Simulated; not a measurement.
# HgLa2In8, r2SCAN: a self-consistent calculation at fixed positions

Program: an electronic-structure code (development build), plane waves with its own PAW datasets. The cell is a known structure type with other elements put in, at an estimated volume. It was generated, and needn't be a real material.

## Input

Lengths are in Å, energies in eV and positions fractional. Keys for the starting density, mixing and convergence are left out.

```yaml
crystal:
  lattice:
    - [4.776197, 0.0, 0.0]
    - [0.0, 4.776197, 0.0]
    - [0.0, 0.0, 12.495652]
  atoms:
    - { symbol: Hg, position: [0.0, 0.0, 0.5] }
    - { symbol: La, position: [0.0, 0.0, 0.80526] }
    - { symbol: La, position: [0.0, 0.0, 0.19474] }
    - { symbol: In, position: [0.5, 0.0, 0.0] }
    - { symbol: In, position: [0.0, 0.5, 0.0] }
    - { symbol: In, position: [0.0, 0.5, 0.61836] }
    - { symbol: In, position: [0.5, 0.0, 0.61836] }
    - { symbol: In, position: [0.0, 0.5, 0.38164] }
    - { symbol: In, position: [0.5, 0.0, 0.38164] }
    - { symbol: In, position: [0.5, 0.5, 0.80366] }
    - { symbol: In, position: [0.5, 0.5, 0.19634] }
kpoints:
  mp_grid: { grid: [4, 4, 2], shift: [0.0, 0.0, 0.0] }
magnetization:
  spin_polarized: false
scf:
  occupations: { method: fermi_dirac }
  lower_state_search: "off"
hamiltonian:
  pseudopotentials: { kind: paw }
  xc: r2scan
basis:
  ecutwfc: 500
```

## Result

- Free energy: -71255.8460 eV per cell, -6477.8042 eV per atom (its zero depends on the PAW datasets)
- Energy extrapolated to zero smearing: -71255.7820 eV per cell
- Valence electrons: 146
- k-points at the start of the run: 12
- Spin: not polarised

Electrons near each atom are the smooth valence density's integral over a sphere (radii in Å: Hg 1.40, La 1.40, In 1.40). The spheres may overlap, only waves up to 11 Å⁻¹ are summed, and the values aren't ionic charges.

| Atom | Electrons |
|---|---|
| Hg 1 | 18.89 |
| La 2 | 8.23 |
| La 3 | 8.23 |
| In 4 | 11.42 |
| In 5 | 11.42 |
| In 6 | 11.52 |
| In 7 | 11.52 |
| In 8 | 11.52 |
| In 9 | 11.52 |
| In 10 | 11.44 |
| In 11 | 11.44 |

Long-wave Fourier components of the smooth valence density, as its integral over the cell times exp(-iG·r), in electrons:

| h k l | d, Å | Re | Im |
|---|---|---|---|
| 0 0 1 | 12.496 | -15.9 | 0.00 |
| 0 0 2 | 6.248 | 13.4 | 0.00 |
| 0 1 0 | 4.776 | 10.0 | 0.00 |
| 1 0 0 | 4.776 | 10.0 | 0.00 |
| 0 1 1 | 4.461 | -18.0 | 0.00 |
| 0 1 -1 | 4.461 | -18.0 | 0.00 |
| 1 0 1 | 4.461 | -18.0 | 0.00 |
| 1 0 -1 | 4.461 | -18.0 | 0.00 |
| 0 0 3 | 4.165 | 0.19 | 0.00 |
| 0 1 2 | 3.795 | 20.4 | 0.00 |
| 0 1 -2 | 3.795 | 20.4 | 0.00 |
| 1 0 2 | 3.795 | 20.4 | 0.00 |
| 1 0 -2 | 3.795 | 20.4 | 0.00 |
| 1 1 0 | 3.377 | -10.3 | 0.00 |

This state isn't known to be the ground state.
